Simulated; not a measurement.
# Ga2Mo6, a composed functional: a self-consistent calculation at fixed positions

Program: an electronic-structure code (development build), plane waves with its own PAW datasets. The cell is strained, with displaced atoms. It was generated, and needn't be a real material.

## Input

Lengths are in Å, energies in eV and positions fractional. Keys for the starting density, mixing and convergence are left out.

```yaml
crystal:
  lattice:
    - [5.066977, -0.102482, -0.104442]
    - [-0.102482, 5.092998, -0.108386]
    - [-0.104442, -0.108386, 4.916414]
  atoms:
    - { symbol: Ga, position: [0.001525, 0.997402, 0.997254] }
    - { symbol: Ga, position: [0.510661, 0.511414, 0.49332] }
    - { symbol: Mo, position: [0.248741, 0.989507, 0.502459] }
    - { symbol: Mo, position: [0.499103, 0.742335, 0.007854] }
    - { symbol: Mo, position: [0.737277, 0.992752, 0.494771] }
    - { symbol: Mo, position: [0.503372, 0.245247, 0.015425] }
    - { symbol: Mo, position: [0.003562, 0.498755, 0.742461] }
    - { symbol: Mo, position: [0.994804, 0.498135, 0.251747] }
kpoints:
  mp_grid: { grid: [2, 2, 3], shift: [0, 0, 0] }
magnetization:
  spin_polarized: false
scf:
  occupations: { method: fermi_dirac }
hamiltonian:
  pseudopotentials: { kind: paw }
  xc: { preset: r2scan0, exx: 0.236 }
basis:
  ecutwfc: 500
```

## Result

The hybrid ran on the mesh above. Its free energy and density were then corrected to a 4×4×4 mesh, by adding the change that an r2SCAN run showed between the two meshes.

- Free energy: -37377.6118 eV per cell, -4672.2015 eV per atom (its zero depends on the PAW datasets)
- Valence electrons: 110
- k-points at the start of the run: 8
- Spin: not polarised

Electrons near each atom are the smooth valence density's integral over a sphere (radii in Å: Ga 1.40, Mo 1.40). The spheres may overlap, only waves up to 11 Å⁻¹ are summed, and the values aren't ionic charges.

| Atom | Electrons |
|---|---|
| Ga 1 | 12.40 |
| Ga 2 | 12.46 |
| Mo 3 | 12.71 |
| Mo 4 | 12.72 |
| Mo 5 | 12.73 |
| Mo 6 | 12.70 |
| Mo 7 | 12.76 |
| Mo 8 | 12.78 |

Long-wave Fourier components of the smooth valence density, as its integral over the cell times exp(-iG·r), in electrons:

| h k l | d, Å | Re | Im |
|---|---|---|---|
| 0 1 0 | 5.086 | -0.19 | 2.01 |
| 1 0 0 | 5.060 | -0.81 | 0.90 |
| 0 0 1 | 4.910 | -0.70 | -2.10 |
| 1 -1 0 | 3.664 | 0.68 | -0.12 |
| 0 1 -1 | 3.614 | 2.51 | -2.00 |
| 1 0 -1 | 3.602 | 0.88 | -2.55 |
| 1 1 0 | 3.515 | 1.75 | -1.61 |
| 0 1 1 | 3.456 | 1.91 | -1.08 |
| 1 0 1 | 3.450 | 3.11 | 1.32 |
| 1 1 -1 | 2.944 | 1.08 | 1.52 |
| 1 -1 1 | 2.938 | 0.75 | -0.44 |
| 1 -1 -1 | 2.936 | 1.50 | -0.07 |
| 1 1 1 | 2.779 | 1.43 | 1.10 |
| 0 2 0 | 2.543 | 29.0 | -0.23 |

This state isn't known to be the ground state.
